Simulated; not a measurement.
# CrF3Rb, PBE: a self-consistent calculation at fixed positions

Program: an electronic-structure code (development build), plane waves with its own PAW datasets. The cell is a known structure type with other elements put in, at an estimated volume. It was generated, and needn't be a real material.

## Input

Lengths are in Å, energies in eV and positions fractional. Keys for the starting density, mixing and convergence are left out.

```yaml
crystal:
  lattice:
    - [4.30432734, 0.0, 0.0]
    - [0.0, 4.30432734, 0.0]
    - [0.0, 0.0, 4.30432734]
  atoms:
    - { symbol: Cr, position: [0.0, 0.0, 0.0], spin: 4.0 }
    - { symbol: F, position: [0.5, 0.0, 0.0] }
    - { symbol: F, position: [0.0, 0.5, 0.0] }
    - { symbol: F, position: [0.0, 0.0, 0.5] }
    - { symbol: Rb, position: [0.5, 0.5, 0.5] }
kpoints:
  mp_grid: { grid: [4, 4, 4], shift: [0.5, 0.5, 0.5] }
magnetization:
  spin_polarized: true
scf:
  occupations: { method: fermi_dirac }
hamiltonian:
  pseudopotentials: { kind: paw }
  xc: pbe
basis:
  ecutwfc: 420
```

## Result

- Free energy: -9074.2205 eV per cell, -1814.8441 eV per atom (its zero depends on the PAW datasets)
- Energy extrapolated to zero smearing: -9074.2039 eV per cell
- Valence electrons: 44
- k-points at the start of the run: 4
- Spin: collinear
- Total spin moment of the cell: about 4.0 μB

Electrons near each atom are the smooth valence density's integral over a sphere (radii in Å: Cr 1.40, F 0.96, Rb 1.40). The spheres may overlap, only waves up to 11 Å⁻¹ are summed, and the values aren't ionic charges. The spin moments are the program's own, from other spheres that don't overlap.

| Atom | Electrons | Spin moment, μB |
|---|---|---|
| Cr 1 | 13.04 | 3.29 |
| F 2 | 6.70 | 0.02 |
| F 3 | 6.70 | 0.02 |
| F 4 | 6.70 | 0.02 |
| Rb 5 | 7.47 | 0.00 |

Long-wave Fourier components of the smooth valence density, as the integral over the cell of the density times exp(-iG·r), in electrons:

| h k l | d, Å | Re | Im |
|---|---|---|---|
| 0 0 1 | 4.304 | 11.5 | 0.00 |
| 0 1 0 | 4.304 | 11.5 | 0.00 |
| 1 0 0 | 4.304 | 11.5 | 0.00 |
| 0 1 1 | 3.044 | 8.13 | 0.00 |
| 0 1 -1 | 3.044 | 8.13 | 0.00 |
| 1 0 1 | 3.044 | 8.13 | 0.00 |
| 1 0 -1 | 3.044 | 8.13 | 0.00 |
| 1 1 0 | 3.044 | 8.13 | 0.00 |
| 1 -1 0 | 3.044 | 8.13 | 0.00 |
| 1 1 1 | 2.485 | -9.51 | 0.00 |
| 1 1 -1 | 2.485 | -9.51 | 0.00 |
| 1 -1 1 | 2.485 | -9.51 | 0.00 |
| 1 -1 -1 | 2.485 | -9.51 | 0.00 |
| 0 0 2 | 2.152 | 22.5 | 0.00 |

This state isn't known to be the ground state.
